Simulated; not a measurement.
# Ge2Pd6Rb2, r2SCAN: a self-consistent calculation at fixed positions

Program: an electronic-structure code (development build), plane waves with its own PAW datasets. The cell is a known structure type with other elements put in, then strained and with its atoms displaced. It was generated, and needn't be a real material.

## Input

Lengths are in Å, energies in eV and positions fractional. Keys for the starting density, mixing and convergence are left out.

```yaml
crystal:
  lattice:
    - [7.145087, -0.011321, 0.013421]
    - [-0.009837, 6.211808, 0.001229]
    - [-1.450213, 0.003298, 4.975133]
  atoms:
    - { symbol: Ge, position: [0.1168, 0.26168, 0.064534] }
    - { symbol: Ge, position: [0.880805, 0.743861, 0.918595] }
    - { symbol: Pd, position: [0.121448, 0.24852, 0.68103] }
    - { symbol: Pd, position: [0.88504, 0.747012, 0.327381] }
    - { symbol: Pd, position: [0.322634, 0.004914, 0.181532] }
    - { symbol: Pd, position: [0.671359, 0.509203, 0.807074] }
    - { symbol: Pd, position: [0.671827, 0.990262, 0.814001] }
    - { symbol: Pd, position: [0.324397, 0.487579, 0.197408] }
    - { symbol: Rb, position: [0.706508, 0.249722, 0.336599] }
    - { symbol: Rb, position: [0.294149, 0.742305, 0.679294] }
kpoints:
  mp_grid: { grid: [3, 3, 4], shift: [0.5, 0.5, 0.0] }
magnetization:
  spin_polarized: false
scf:
  occupations: { method: fermi_dirac }
  lower_state_search: "off"
hamiltonian:
  pseudopotentials: { kind: paw }
  xc: r2scan
basis:
  ecutwfc: 500
```

## Result

- Free energy: -57068.1951 eV per cell, -5706.8195 eV per atom (its zero depends on the PAW datasets)
- Energy extrapolated to zero smearing: -57068.1109 eV per cell
- Valence electrons: 154
- k-points at the start of the run: 19
- Spin: not polarised

Electrons near each atom are the smooth valence density's integral over a sphere (radii in Å: Ge 1.40, Pd 1.40, Rb 1.40). The spheres may overlap, only waves up to 11 Å⁻¹ are summed, and the values aren't ionic charges.

| Atom | Electrons |
|---|---|
| Ge 1 | 14.57 |
| Ge 2 | 14.23 |
| Pd 3 | 17.54 |
| Pd 4 | 17.38 |
| Pd 5 | 17.37 |
| Pd 6 | 17.49 |
| Pd 7 | 17.42 |
| Pd 8 | 17.54 |
| Rb 9 | 7.59 |
| Rb 10 | 7.59 |

Long-wave Fourier components of the smooth valence density, as its integral over the cell times exp(-iG·r), in electrons:

| h k l | d, Å | Re | Im |
|---|---|---|---|
| 1 0 0 | 6.863 | 8.86 | -0.80 |
| 0 1 0 | 6.212 | -1.85 | 0.19 |
| 0 0 1 | 4.978 | 24.4 | 1.83 |
| 1 0 -1 | 4.698 | 24.7 | -1.01 |
| 1 -1 0 | 4.612 | 26.2 | 0.01 |
| 1 1 0 | 4.599 | -27.9 | 0.38 |
| 0 1 1 | 3.885 | 3.45 | -0.14 |
| 0 1 -1 | 3.884 | -1.62 | -1.05 |
| 1 -1 -1 | 3.751 | 23.5 | -0.55 |
| 1 1 -1 | 3.743 | -27.8 | -0.72 |
| 1 0 1 | 3.584 | -27.5 | -1.22 |
| 2 0 0 | 3.432 | -34.3 | -0.95 |
| 2 0 -1 | 3.284 | -53.2 | -1.20 |
| 0 2 0 | 3.106 | -4.46 | 0.79 |

This state isn't known to be the ground state.
